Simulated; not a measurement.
# S8Sr4Ge2, a composed functional: a self-consistent calculation at fixed positions

Program: an electronic-structure code (development build), plane waves with its own PAW datasets. The cell is a known structure type with other elements put in, at an estimated volume. It was generated, and needn't be a real material.

## Input

Lengths are in Å, energies in eV and positions fractional. Keys for the starting density, mixing and convergence are left out.

```yaml
crystal:
  lattice:
    - [-10.015167, 0.0, 0.0]
    - [0.0, -5.133698, 3.608635]
    - [0.0, 5.133698, 3.608635]
  atoms:
    - { symbol: S, position: [0.4381, 0.1397, 0.5761] }
    - { symbol: S, position: [0.5619, 0.5761, 0.1397] }
    - { symbol: S, position: [0.0619, 0.1397, 0.5761] }
    - { symbol: S, position: [0.9381, 0.5761, 0.1397] }
    - { symbol: Sr, position: [0.75, 0.3625, 0.7417] }
    - { symbol: Sr, position: [0.25, 0.7417, 0.3625] }
    - { symbol: S, position: [0.75, 0.8363, 0.6957] }
    - { symbol: S, position: [0.25, 0.6957, 0.8363] }
    - { symbol: Ge, position: [0.75, 0.7632, 0.3122] }
    - { symbol: Ge, position: [0.25, 0.3122, 0.7632] }
    - { symbol: S, position: [0.75, 0.1121, 0.2645] }
    - { symbol: S, position: [0.25, 0.2645, 0.1121] }
    - { symbol: Sr, position: [0.0, 0.0, 0.0] }
    - { symbol: Sr, position: [0.5, 0.0, 0.0] }
kpoints:
  mp_grid: { grid: [2, 3, 3], shift: [0.5, 0.5, 0.5] }
magnetization:
  spin_polarized: false
scf:
  occupations: { method: fermi_dirac }
  lower_state_search: "off"
hamiltonian:
  pseudopotentials: { kind: paw }
  xc: { exchange: r2scan, correlation: pbe }
basis:
  ecutwfc: 500
```

## Result

- Free energy: -30094.1354 eV per cell, -2149.5811 eV per atom (its zero depends on the PAW datasets)
- Energy extrapolated to zero smearing: -30094.1354 eV per cell
- Valence electrons: 116
- k-points at the start of the run: 4
- Spin: not polarised

Electrons near each atom are the smooth valence density's integral over a sphere (radii in Å: S 1.32, Sr 1.40, Ge 1.40). The spheres may overlap, only waves up to 11 Å⁻¹ are summed, and the values aren't ionic charges.

| Atom | Electrons |
|---|---|
| S 1 | 5.34 |
| S 2 | 5.34 |
| S 3 | 5.34 |
| S 4 | 5.34 |
| Sr 5 | 7.99 |
| Sr 6 | 7.99 |
| S 7 | 5.38 |
| S 8 | 5.38 |
| Ge 9 | 13.09 |
| Ge 10 | 13.09 |
| S 11 | 5.42 |
| S 12 | 5.42 |
| Sr 13 | 7.99 |
| Sr 14 | 7.99 |

Long-wave Fourier components of the smooth valence density, as the integral over the cell of the density times exp(-iG·r), in electrons:

| h k l | d, Å | Re | Im |
|---|---|---|---|
| 0 0 1 | 5.904 | 8.12 | 0.38 |
| 0 1 0 | 5.904 | 8.12 | 0.38 |
| 0 1 -1 | 5.134 | -24.5 | 0.00 |
| 1 0 1 | 5.086 | 15.8 | -3.75 |
| 1 0 -1 | 5.086 | -15.8 | -3.75 |
| 1 1 0 | 5.086 | -15.8 | 3.75 |
| 1 -1 0 | 5.086 | 15.8 | 3.75 |
| 2 0 0 | 5.008 | -28.7 | 0.00 |
| 1 1 -1 | 4.569 | -0.20 | 0.00 |
| 1 -1 1 | 4.569 | 0.20 | 0.00 |
| 2 0 1 | 3.819 | 14.5 | -4.36 |
| 2 0 -1 | 3.819 | 14.5 | 4.36 |
| 2 1 0 | 3.819 | 14.5 | -4.36 |
| 2 -1 0 | 3.819 | 14.5 | 4.36 |

This state isn't known to be the ground state.
